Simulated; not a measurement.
# NbS2Na, r2SCAN: a self-consistent calculation at fixed positions

Program: an electronic-structure code (development build), plane waves with its own PAW datasets. The cell is a known structure type with other elements put in, at an estimated volume. It was generated, and needn't be a real material.

## Input

Lengths are in Å, energies in eV and positions fractional. Keys for the starting density, mixing and convergence are left out.

```yaml
crystal:
  lattice:
    - [1.680948, 2.911486, 0.0]
    - [-1.680948, 2.911486, 0.0]
    - [0.0, -1.940987, 7.039956]
  atoms:
    - { symbol: Nb, position: [0.0, 0.0, 0.0] }
    - { symbol: S, position: [0.61, 0.61, 0.83] }
    - { symbol: Na, position: [0.83, 0.83, 0.49] }
    - { symbol: S, position: [0.4, 0.4, 0.2] }
kpoints:
  mp_grid: { grid: [6, 6, 3], shift: [0.0, 0.0, 0.0] }
magnetization:
  spin_polarized: false
scf:
  occupations: { method: fermi_dirac }
  lower_state_search: "off"
hamiltonian:
  pseudopotentials: { kind: paw }
  xc: r2scan
basis:
  ecutwfc: 500
```

## Result

- Free energy: -7867.4875 eV per cell, -1966.8719 eV per atom (its zero depends on the PAW datasets)
- Energy extrapolated to zero smearing: -7867.4701 eV per cell
- Valence electrons: 34
- k-points at the start of the run: 34
- Spin: not polarised

Electrons near each atom are the smooth valence density's integral over a sphere (radii in Å: Nb 1.40, S 1.32, Na 1.40). The spheres may overlap, only waves up to 11 Å⁻¹ are summed, and the values aren't ionic charges.

| Atom | Electrons |
|---|---|
| Nb 1 | 12.00 |
| S 2 | 5.92 |
| Na 3 | 8.29 |
| S 4 | 5.73 |

Long-wave Fourier components of the smooth valence density, as the integral over the cell of the density times exp(-iG·r), in electrons:

| h k l | d, Å | Re | Im |
|---|---|---|---|
| 0 0 1 | 7.040 | 7.20 | -0.92 |
| 0 0 2 | 3.520 | 10.3 | 1.79 |
| 1 1 -1 | 2.884 | 5.71 | -5.90 |
| 0 1 0 | 2.884 | 5.70 | 5.90 |
| 1 0 0 | 2.884 | 5.70 | 5.90 |
| 1 1 0 | 2.807 | 4.09 | 5.42 |
| 0 1 -1 | 2.807 | 4.09 | -5.42 |
| 1 0 -1 | 2.807 | 4.09 | -5.42 |
| 1 1 -2 | 2.550 | -0.38 | 5.18 |
| 0 1 1 | 2.550 | -0.38 | -5.18 |
| 1 0 1 | 2.550 | -0.38 | -5.18 |
| 1 0 -2 | 2.397 | 11.7 | 5.38 |
| 1 1 1 | 2.397 | 11.7 | -5.38 |
| 0 1 -2 | 2.397 | 11.7 | 5.38 |

This state isn't known to be the ground state.
